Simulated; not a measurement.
# Ag3Ca3As3, r2SCAN: a self-consistent calculation at fixed positions

Program: an electronic-structure code (development build), plane waves with its own PAW datasets. The cell is a crystal's, with a point defect. It was generated, and needn't be a real material.

## Input

Lengths are in Å, energies in eV and positions fractional. Keys for the starting density, mixing and convergence are left out.

```yaml
crystal:
  lattice:
    - [7.282048, -0.054843, -0.072829]
    - [-3.68852, 6.228448, 0.084676]
    - [-0.043168, 0.033031, 4.258611]
  atoms:
    - { symbol: Ag, position: [0.248291, 0.993994, 0.995236] }
    - { symbol: Ag, position: [0.75414, 0.763591, 0.989886] }
    - { symbol: Ca, position: [0.001284, 0.255047, 0.977903] }
    - { symbol: Ag, position: [0.591133, 0.001844, 0.494773] }
    - { symbol: Ca, position: [0.415597, 0.417706, 0.513202] }
    - { symbol: Ca, position: [0.008424, 0.600555, 0.50625] }
    - { symbol: As, position: [0.317109, 0.656041, 0.004402] }
    - { symbol: As, position: [0.663301, 0.330102, 0.001667] }
    - { symbol: As, position: [0.988738, 0.996929, 0.512269] }
kpoints:
  mp_grid: { grid: [3, 3, 4], shift: [0.5, 0.5, 0.0] }
magnetization:
  spin_polarized: false
scf:
  occupations: { method: fermi_dirac }
  lower_state_search: "off"
hamiltonian:
  pseudopotentials: { kind: paw }
  xc: r2scan
basis:
  ecutwfc: 500
```

## Result

- Free energy: -42876.4936 eV per cell, -4764.0548 eV per atom (its zero depends on the PAW datasets)
- Energy extrapolated to zero smearing: -42876.4920 eV per cell
- Valence electrons: 132
- k-points at the start of the run: 19
- Spin: not polarised

Electrons near each atom are the smooth valence density's integral over a sphere (radii in Å: Ag 1.40, Ca 1.40, As 1.40). The spheres may overlap, only waves up to 11 Å⁻¹ are summed, and the values aren't ionic charges.

| Atom | Electrons |
|---|---|
| Ag 1 | 18.06 |
| Ag 2 | 18.08 |
| Ca 3 | 8.72 |
| Ag 4 | 17.90 |
| Ca 5 | 8.46 |
| Ca 6 | 8.49 |
| As 7 | 14.24 |
| As 8 | 14.16 |
| As 9 | 14.25 |

Long-wave Fourier components of the smooth valence density, as the integral over the cell of the density times exp(-iG·r), in electrons:

| h k l | d, Å | Re | Im |
|---|---|---|---|
| 1 -1 0 | 6.320 | 2.85 | -2.62 |
| 1 0 0 | 6.238 | -3.29 | 4.71 |
| 0 1 0 | 6.200 | 20.8 | 9.55 |
| 0 0 1 | 4.258 | 20.5 | 3.27 |
| 2 -1 0 | 3.640 | 14.0 | 4.63 |
| 1 -2 0 | 3.618 | 13.2 | -12.2 |
| 1 -1 -1 | 3.573 | 1.69 | -14.5 |
| 1 1 0 | 3.572 | 6.50 | 1.85 |
| 0 1 1 | 3.535 | -11.1 | 7.46 |
| 1 0 -1 | 3.532 | -3.51 | -7.71 |
| 1 0 1 | 3.501 | -3.85 | -3.44 |
| 1 -1 1 | 3.491 | 1.64 | -9.03 |
| 0 1 -1 | 3.485 | -11.5 | 6.52 |
| 2 -2 0 | 3.160 | 8.45 | -3.63 |

This state isn't known to be the ground state.
